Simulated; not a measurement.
# F6TiBi, r2SCAN: a self-consistent calculation at fixed positions

Program: an electronic-structure code (development build), plane waves with its own PAW datasets. The cell is a crystal's, with a point defect. It was generated, and needn't be a real material.

## Input

Lengths are in Å, energies in eV and positions fractional. Keys for the starting density, mixing and convergence are left out.

```yaml
crystal:
  lattice:
    - [5.963367, -0.013728, 0.199354]
    - [-2.993572, 5.051382, -0.270655]
    - [-2.818814, 1.523145, 4.682779]
  atoms:
    - { symbol: F, position: [0.803339, 0.74424, 0.746099] }
    - { symbol: F, position: [0.258153, 0.307706, 0.742475] }
    - { symbol: F, position: [0.683117, 0.188015, 0.734204] }
    - { symbol: F, position: [0.193229, 0.266268, 0.249593] }
    - { symbol: F, position: [0.761663, 0.70089, 0.248656] }
    - { symbol: F, position: [0.310788, 0.822941, 0.248297] }
    - { symbol: Ti, position: [0.002173, 0.011416, 0.996437] }
    - { symbol: Bi, position: [0.495336, 0.509261, 0.488376] }
kpoints:
  mp_grid: { grid: [4, 4, 4], shift: [0.0, 0.0, 0.5] }
magnetization:
  spin_polarized: false
scf:
  occupations: { method: fermi_dirac, width: 0.0145 }
  lower_state_search: "off"
hamiltonian:
  pseudopotentials: { kind: paw }
  xc: r2scan
basis:
  ecutwfc: 500
```

## Result

- Free energy: -19777.8630 eV per cell, -2472.2329 eV per atom (its zero depends on the PAW datasets)
- Energy extrapolated to zero smearing: -19777.8500 eV per cell
- Valence electrons: 69
- k-points at the start of the run: 32
- Spin: not polarised

Electrons near each atom are the smooth valence density's integral over a sphere (radii in Å: F 0.96, Ti 1.40, Bi 1.40). The spheres may overlap, only waves up to 11 Å⁻¹ are summed, and the values aren't ionic charges.

| Atom | Electrons |
|---|---|
| F 1 | 6.79 |
| F 2 | 6.78 |
| F 3 | 6.71 |
| F 4 | 6.82 |
| F 5 | 6.76 |
| F 6 | 6.72 |
| Ti 7 | 10.61 |
| Bi 8 | 13.06 |

Long-wave Fourier components of the smooth valence density, as its integral over the cell times exp(-iG·r), in electrons:

| h k l | d, Å | Re | Im |
|---|---|---|---|
| 1 0 0 | 4.865 | -2.37 | -0.46 |
| 0 1 0 | 4.859 | -1.61 | -0.02 |
| 0 0 1 | 4.823 | -2.73 | -0.63 |
| 1 -1 -1 | 4.698 | -2.08 | -0.26 |
| 1 -1 0 | 4.379 | 29.9 | 0.80 |
| 1 0 -1 | 4.134 | 29.6 | -0.09 |
| 0 1 1 | 4.008 | 28.8 | 0.21 |
| 0 1 -1 | 3.037 | 5.41 | -0.75 |
| 1 0 1 | 2.988 | 5.57 | -0.51 |
| 2 -1 -1 | 2.977 | 2.03 | 1.93 |
| 1 -2 -1 | 2.926 | 3.98 | 0.08 |
| 1 1 0 | 2.923 | 1.25 | 0.21 |
| 1 -1 -2 | 2.834 | 5.01 | -0.19 |
| 1 -1 1 | 2.627 | 0.26 | -0.31 |

This state isn't known to be the ground state.
